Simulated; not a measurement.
# H7F2N4Zn, revPBE: a self-consistent calculation at fixed positions

Program: an electronic-structure code (development build), plane waves with its own PAW datasets. The cell is a crystal's, with a point defect. It was generated, and needn't be a real material.

## Input

Lengths are in Å, energies in eV and positions fractional. Keys for the starting density, mixing and convergence are left out.

```yaml
crystal:
  lattice:
    - [4.11809, 3.57275, 0.013581]
    - [4.097382, -3.549244, 0.047059]
    - [0.983671, 0.019712, -3.678674]
  atoms:
    - { symbol: H, position: [0.00925, 0.651961, 0.540126] }
    - { symbol: H, position: [0.670796, 0.994777, 0.567798] }
    - { symbol: H, position: [0.008656, 0.338413, 0.47878] }
    - { symbol: F, position: [0.268823, 0.282928, 0.995778] }
    - { symbol: F, position: [0.720868, 0.700807, 0.016219] }
    - { symbol: "N", position: [0.249366, 0.855678, 0.634943] }
    - { symbol: "N", position: [0.125106, 0.765804, 0.381424] }
    - { symbol: "N", position: [0.747631, 0.155833, 0.373623] }
    - { symbol: "N", position: [0.844154, 0.239012, 0.5909] }
    - { symbol: H, position: [0.38329, 0.726928, 0.681527] }
    - { symbol: H, position: [0.259945, 0.601774, 0.338788] }
    - { symbol: H, position: [0.61394, 0.259908, 0.336906] }
    - { symbol: H, position: [0.729756, 0.375199, 0.682362] }
    - { symbol: Zn, position: [0.013596, 0.990166, 0.014178] }
kpoints:
  mp_grid: { grid: [4, 4, 5], shift: [0.0, 0.0, 0.5] }
magnetization:
  spin_polarized: false
scf:
  occupations: { method: methfessel_paxton, width: 0.0211 }
  lower_state_search: "off"
hamiltonian:
  pseudopotentials: { kind: paw }
  xc: revpbe
basis:
  ecutwfc: 420
```

## Result

- Free energy: -6591.0444 eV per cell, -470.7889 eV per atom (its zero depends on the PAW datasets)
- Energy extrapolated to zero smearing: -6591.0443 eV per cell
- Valence electrons: 53
- k-points at the start of the run: 42
- Spin: not polarised

Electrons near each atom are the smooth valence density's integral over a sphere (radii in Å: H 0.66, F 0.96, N 1.02, Zn 1.40). The spheres may overlap, only waves up to 11 Å⁻¹ are summed, and the values aren't ionic charges.

| Atom | Electrons |
|---|---|
| H 1 | 1.03 |
| H 2 | 0.81 |
| H 3 | 0.86 |
| F 4 | 6.66 |
| F 5 | 6.65 |
| N 6 | 5.26 |
| N 7 | 5.54 |
| N 8 | 6.06 |
| N 9 | 5.99 |
| H 10 | 1.10 |
| H 11 | 0.85 |
| H 12 | 1.29 |
| H 13 | 1.08 |
| Zn 14 | 12.10 |

Long-wave Fourier components of the smooth valence density, as its integral over the cell times exp(-iG·r), in electrons:

| h k l | d, Å | Re | Im |
|---|---|---|---|
| 1 0 0 | 5.314 | 13.7 | 0.15 |
| 0 1 0 | 5.297 | 11.5 | 0.14 |
| 1 1 0 | 3.976 | 11.8 | -0.11 |
| 0 0 1 | 3.686 | 7.15 | -1.22 |
| 1 -1 0 | 3.561 | 6.94 | -1.78 |
| 1 0 1 | 3.312 | 5.19 | -3.34 |
| 0 1 1 | 3.282 | 3.35 | 0.73 |
| 1 1 1 | 3.122 | -3.57 | -2.20 |
| 0 1 -1 | 2.821 | 2.44 | 1.33 |
| 1 0 -1 | 2.807 | 1.01 | -0.61 |
| 2 0 0 | 2.657 | -9.51 | -2.83 |
| 0 2 0 | 2.648 | -9.74 | 0.17 |
| 1 -1 1 | 2.573 | 25.1 | -2.69 |
| 1 -1 -1 | 2.549 | 25.4 | -0.35 |

This state isn't known to be the ground state.
